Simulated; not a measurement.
# Ba2Zn2Si2F2, PBE with spin-orbit coupling: a self-consistent calculation at fixed positions

Program: an electronic-structure code (development build), plane waves with its own PAW datasets. The cell is a known structure type with other elements put in, at an estimated volume. It was generated, and needn't be a real material.

## Input

Lengths are in Å, energies in eV and positions fractional. Keys for the starting density, mixing and convergence are left out.

```yaml
crystal:
  lattice:
    - [4.172043, 0.0, 0.0]
    - [0.0, 4.172043, 0.0]
    - [0.0, 0.0, 9.493162]
  atoms:
    - { symbol: Ba, position: [0.25, 0.25, 0.33177] }
    - { symbol: Ba, position: [0.75, 0.75, 0.66823] }
    - { symbol: Zn, position: [0.25, 0.75, 0.0] }
    - { symbol: Zn, position: [0.75, 0.25, 0.0] }
    - { symbol: Si, position: [0.75, 0.75, 0.1491] }
    - { symbol: Si, position: [0.25, 0.25, 0.8509] }
    - { symbol: F, position: [0.25, 0.75, 0.5] }
    - { symbol: F, position: [0.75, 0.25, 0.5] }
kpoints:
  mp_grid: { grid: [4, 4, 2], shift: [0.5, 0.5, 0.5] }
magnetization:
  noncollinear: true
  spin_orbit: true
scf:
  occupations: { method: methfessel_paxton, width: 0.2119 }
hamiltonian:
  pseudopotentials: { kind: paw_fr }
  xc: pbe
basis:
  ecutwfc: 420
```

## Result

- Free energy: -21441.6494 eV per cell, -2680.2062 eV per atom (its zero depends on the PAW datasets)
- Energy extrapolated to zero smearing: -21441.6424 eV per cell
- Valence electrons: 66
- k-points at the start of the run: 3
- Spin: spinor wavefunctions, with every site's spin moment under 0.01 μB

Electrons near each atom are the smooth valence density's integral over a sphere (radii in Å: Ba 1.40, Zn 1.40, Si 1.40, F 0.96). The spheres may overlap, only waves up to 11 Å⁻¹ are summed, and the values aren't ionic charges.

| Atom | Electrons |
|---|---|
| Ba 1 | 7.40 |
| Ba 2 | 7.40 |
| Zn 3 | 11.40 |
| Zn 4 | 11.40 |
| Si 5 | 3.32 |
| Si 6 | 3.32 |
| F 7 | 6.71 |
| F 8 | 6.71 |

Long-wave Fourier components of the smooth valence density, as its integral over the cell times exp(-iG·r), in electrons:

| h k l | d, Å | Re | Im |
|---|---|---|---|
| 0 0 1 | 9.493 | 4.86 | 0.00 |
| 0 0 2 | 4.747 | 25.4 | 0.00 |
| 0 1 1 | 3.820 | -5.61 | 0.00 |
| 0 1 -1 | 3.820 | 5.61 | 0.00 |
| 1 0 1 | 3.820 | -5.61 | 0.00 |
| 1 0 -1 | 3.820 | 5.61 | 0.00 |
| 0 0 3 | 3.164 | 11.0 | 0.00 |
| 0 1 2 | 3.134 | 8.67 | 0.00 |
| 0 1 -2 | 3.134 | -8.67 | 0.00 |
| 1 0 2 | 3.134 | 8.67 | 0.00 |
| 1 0 -2 | 3.134 | -8.67 | 0.00 |
| 1 1 0 | 2.950 | 18.9 | 0.00 |
| 1 -1 0 | 2.950 | -18.9 | 0.00 |
| 1 1 1 | 2.817 | 7.54 | 0.00 |

This state isn't known to be the ground state.
